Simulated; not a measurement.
# Br6Cs2Hf, PBE0: a self-consistent calculation at fixed positions

Program: an electronic-structure code (development build), plane waves with its own PAW datasets. The cell is a crystal's, with a point defect. It was generated, and needn't be a real material.

## Input

Lengths are in Å, energies in eV and positions fractional. Keys for the starting density, mixing and convergence are left out.

```yaml
crystal:
  lattice:
    - [0.162864, 5.546568, 5.432155]
    - [5.520525, 0.089426, 5.505593]
    - [5.481345, 5.580826, 0.128607]
  atoms:
    - { symbol: Br, position: [0.009388, 0.987982, 0.993878] }
    - { symbol: Cs, position: [0.2166, 0.260808, 0.265063] }
    - { symbol: Cs, position: [0.71678, 0.763039, 0.781575] }
    - { symbol: Br, position: [0.806797, 0.228668, 0.246678] }
    - { symbol: Br, position: [0.259528, 0.744136, 0.274796] }
    - { symbol: Br, position: [0.243388, 0.767731, 0.726226] }
    - { symbol: Hf, position: [0.806597, 0.207631, 0.778764] }
    - { symbol: Br, position: [0.206667, 0.225689, 0.783465] }
    - { symbol: Br, position: [0.7207, 0.769647, 0.255757] }
kpoints:
  mp_grid: { grid: [2, 2, 2], shift: [0, 0, 0] }
magnetization:
  spin_polarized: false
scf:
  occupations: { method: gaussian, width: 0.0942 }
hamiltonian:
  pseudopotentials: { kind: paw }
  xc: pbe0
total_charge: 2
basis:
  ecutwfc: 420
```

## Result

The hybrid ran on the mesh above. Its free energy and density were then corrected to a 3×3×3 mesh, by adding the change that a PBE run showed between the two meshes.

- Free energy: -43787.4338 eV per cell, -4865.2704 eV per atom (its zero depends on the PAW datasets)
- Valence electrons: 84
- k-points at the start of the run: 8
- Spin: not polarised

Electrons near each atom are the smooth valence density's integral over a sphere (radii in Å: Br 1.40, Cs 1.40, Hf 1.40). The spheres may overlap, only waves up to 11 Å⁻¹ are summed, and the values aren't ionic charges.

| Atom | Electrons |
|---|---|
| Br 1 | 6.24 |
| Cs 2 | 6.65 |
| Cs 3 | 6.64 |
| Br 4 | 5.93 |
| Br 5 | 5.95 |
| Br 6 | 5.90 |
| Hf 7 | 23.57 |
| Br 8 | 5.97 |
| Br 9 | 5.86 |

Long-wave Fourier components of the smooth valence density, as its integral over the cell times exp(-iG·r), in electrons:

| h k l | d, Å | Re | Im |
|---|---|---|---|
| 1 1 1 | 6.437 | 9.33 | 16.7 |
| 0 1 0 | 6.299 | 14.5 | -15.6 |
| 0 0 1 | 6.235 | 9.56 | 16.2 |
| 1 0 0 | 6.184 | 15.9 | 15.0 |
| 1 0 1 | 5.518 | -10.4 | 12.3 |
| 0 1 1 | 5.416 | 20.2 | 2.45 |
| 1 1 0 | 5.402 | 20.7 | -7.74 |
| 1 1 2 | 3.909 | -8.90 | 8.95 |
| 1 2 1 | 3.897 | 20.6 | -1.56 |
| 2 1 1 | 3.878 | -7.43 | 10.1 |
| 0 1 -1 | 3.842 | -8.80 | -10.3 |
| 1 -1 0 | 3.823 | -7.61 | 17.1 |
| 1 0 -1 | 3.755 | 20.0 | -1.26 |
| 2 1 2 | 3.357 | -10.3 | -8.52 |

This state isn't known to be the ground state.
